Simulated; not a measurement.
# Si4Ce2, PBE: a self-consistent calculation at fixed positions

Program: an electronic-structure code (development build), plane waves with its own PAW datasets. The cell is a known structure type with other elements put in, then strained and with its atoms displaced. It was generated, and needn't be a real material.

## Input

Lengths are in Å, energies in eV and positions fractional. Keys for the starting density, mixing and convergence are left out.

```yaml
crystal:
  lattice:
    - [0.001644, 4.036577, 0.001721]
    - [4.041426, 0.001644, 0.002036]
    - [2.018106, 2.016212, -6.784791]
  atoms:
    - { symbol: Si, position: [0.441359, 0.386494, 0.180473] }
    - { symbol: Si, position: [0.183411, 0.637021, 0.658631] }
    - { symbol: Si, position: [0.36818, 0.82387, 0.312846] }
    - { symbol: Si, position: [0.589938, 0.579259, 0.830269] }
    - { symbol: Ce, position: [0.03178, 0.019728, 0.006902], spin: 1, spin_axis: [0.60787, -0.78597, -0.11289] }
    - { symbol: Ce, position: [0.775103, 0.269808, 0.473989], spin: 1, spin_axis: [0.12717, -0.64407, -0.75432] }
kpoints:
  mp_grid: { grid: [5, 5, 3], shift: [0.0, 0.0, 0.5] }
magnetization:
  noncollinear: true
  spin_orbit: false
scf:
  occupations: { method: fermi_dirac, width: 0.1062 }
hamiltonian:
  pseudopotentials: { kind: paw }
  xc: pbe
basis:
  ecutwfc: 420
```

## Result

- Free energy: -15697.7420 eV per cell, -2616.2903 eV per atom (its zero depends on the PAW datasets)
- Energy extrapolated to zero smearing: -15697.5837 eV per cell
- Valence electrons: 40
- k-points at the start of the run: 38
- Spin: spinor wavefunctions, with every site's spin moment under 0.01 μB

Electrons near each atom are the smooth valence density's integral over a sphere (radii in Å: Si 1.40, Ce 1.40). The spheres may overlap, only waves up to 11 Å⁻¹ are summed, and the values aren't ionic charges.

| Atom | Electrons |
|---|---|
| Si 1 | 3.97 |
| Si 2 | 3.67 |
| Si 3 | 3.96 |
| Si 4 | 3.66 |
| Ce 5 | 9.49 |
| Ce 6 | 9.50 |

Long-wave Fourier components of the smooth valence density, as its integral over the cell times exp(-iG·r), in electrons:

| h k l | d, Å | Re | Im |
|---|---|---|---|
| 0 0 1 | 6.787 | 0.05 | -2.42 |
| 0 1 0 | 3.874 | 2.23 | -4.61 |
| 0 1 1 | 3.872 | 3.63 | 1.98 |
| 1 0 0 | 3.870 | 3.55 | 2.36 |
| 1 0 1 | 3.868 | 3.62 | -4.43 |
| 0 0 2 | 3.393 | 7.28 | 1.13 |
| 0 1 -1 | 3.016 | 6.19 | 4.27 |
| 1 0 -1 | 3.013 | 3.01 | -5.27 |
| 0 1 2 | 3.013 | 5.45 | -5.49 |
| 1 0 2 | 3.011 | 3.96 | 3.17 |
| 1 1 1 | 2.857 | -0.25 | -1.16 |
| 1 -1 0 | 2.855 | 0.01 | -0.03 |
| 1 1 0 | 2.635 | 7.85 | -2.10 |
| 1 1 2 | 2.632 | 7.95 | -1.17 |

This state isn't known to be the ground state. An open f shell has many self-consistent states, and a run often ends in a higher one.
